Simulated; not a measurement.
# PbC2N2I2, revPBE0: a self-consistent calculation at fixed positions

Program: an electronic-structure code (development build), plane waves with its own PAW datasets. The system is an isolated atom, molecule or cluster in a periodic box.

## Input

Lengths are in Å, energies in eV and positions fractional. Keys for the starting density, mixing and convergence are left out.

```yaml
crystal:
  lattice:
    - [14.148131, 0.0, 0.0]
    - [0.0, 14.148131, 0.0]
    - [0.0, 0.0, 14.148131]
  atoms:
    - { symbol: Pb, position: [0.5, 0.5, 0.5] }
    - { symbol: C, position: [0.593299039, 0.593299039, 0.593299039] }
    - { symbol: "N", position: [0.640635772, 0.640635772, 0.640635772] }
    - { symbol: C, position: [0.593299039, 0.406700961, 0.406700961] }
    - { symbol: "N", position: [0.640635772, 0.359364228, 0.359364228] }
    - { symbol: I, position: [0.385973412, 0.614026588, 0.385973412] }
    - { symbol: I, position: [0.385973412, 0.385973412, 0.614026588] }
kpoints:
  mp_grid: { grid: [1, 1, 1], shift: [0, 0, 0] }
magnetization:
  spin_polarized: false
scf:
  occupations: { method: fermi_dirac }
hamiltonian:
  pseudopotentials: { kind: paw }
  xc: revpbe0
basis:
  ecutwfc: 420
```

## Result

- Free energy: -28227.6133 eV per cell, -4032.5162 eV per atom (its zero depends on the PAW datasets)
- Valence electrons: 66
- k-points at the start of the run: 1
- Spin: not polarised

Electrons near each atom are the smooth valence density's integral over a sphere (radii in Å: Pb 1.40, C 1.06, N 1.02, I 1.40). The spheres may overlap, only waves up to 11 Å⁻¹ are summed, and the values aren't ionic charges.

| Atom | Electrons |
|---|---|
| Pb 1 | 11.95 |
| C 2 | 4.58 |
| N 3 | 5.21 |
| C 4 | 4.58 |
| N 5 | 5.21 |
| I 6 | 15.03 |
| I 7 | 15.03 |

Long-wave Fourier components of the smooth valence density, as its integral over the cell times exp(-iG·r), in electrons:

| h k l | d, Å | Re | Im |
|---|---|---|---|
| 0 0 1 | 14.148 | -51.0 | 0.00 |
| 0 1 0 | 14.148 | -51.0 | 0.00 |
| 1 0 0 | 14.148 | -51.0 | -9.51 |
| 0 1 1 | 10.004 | 45.7 | 0.00 |
| 0 1 -1 | 10.004 | 34.8 | 0.00 |
| 1 0 1 | 10.004 | 40.2 | 7.63 |
| 1 0 -1 | 10.004 | 40.2 | 7.63 |
| 1 1 0 | 10.004 | 40.2 | 7.63 |
| 1 -1 0 | 10.004 | 40.2 | 7.63 |
| 1 1 1 | 8.168 | -37.0 | -20.5 |
| 1 1 -1 | 8.168 | -27.9 | 8.66 |
| 1 -1 1 | 8.168 | -27.9 | 8.66 |
| 1 -1 -1 | 8.168 | -37.0 | -20.5 |
| 0 0 2 | 7.074 | 17.1 | 0.00 |

This state isn't known to be the ground state.
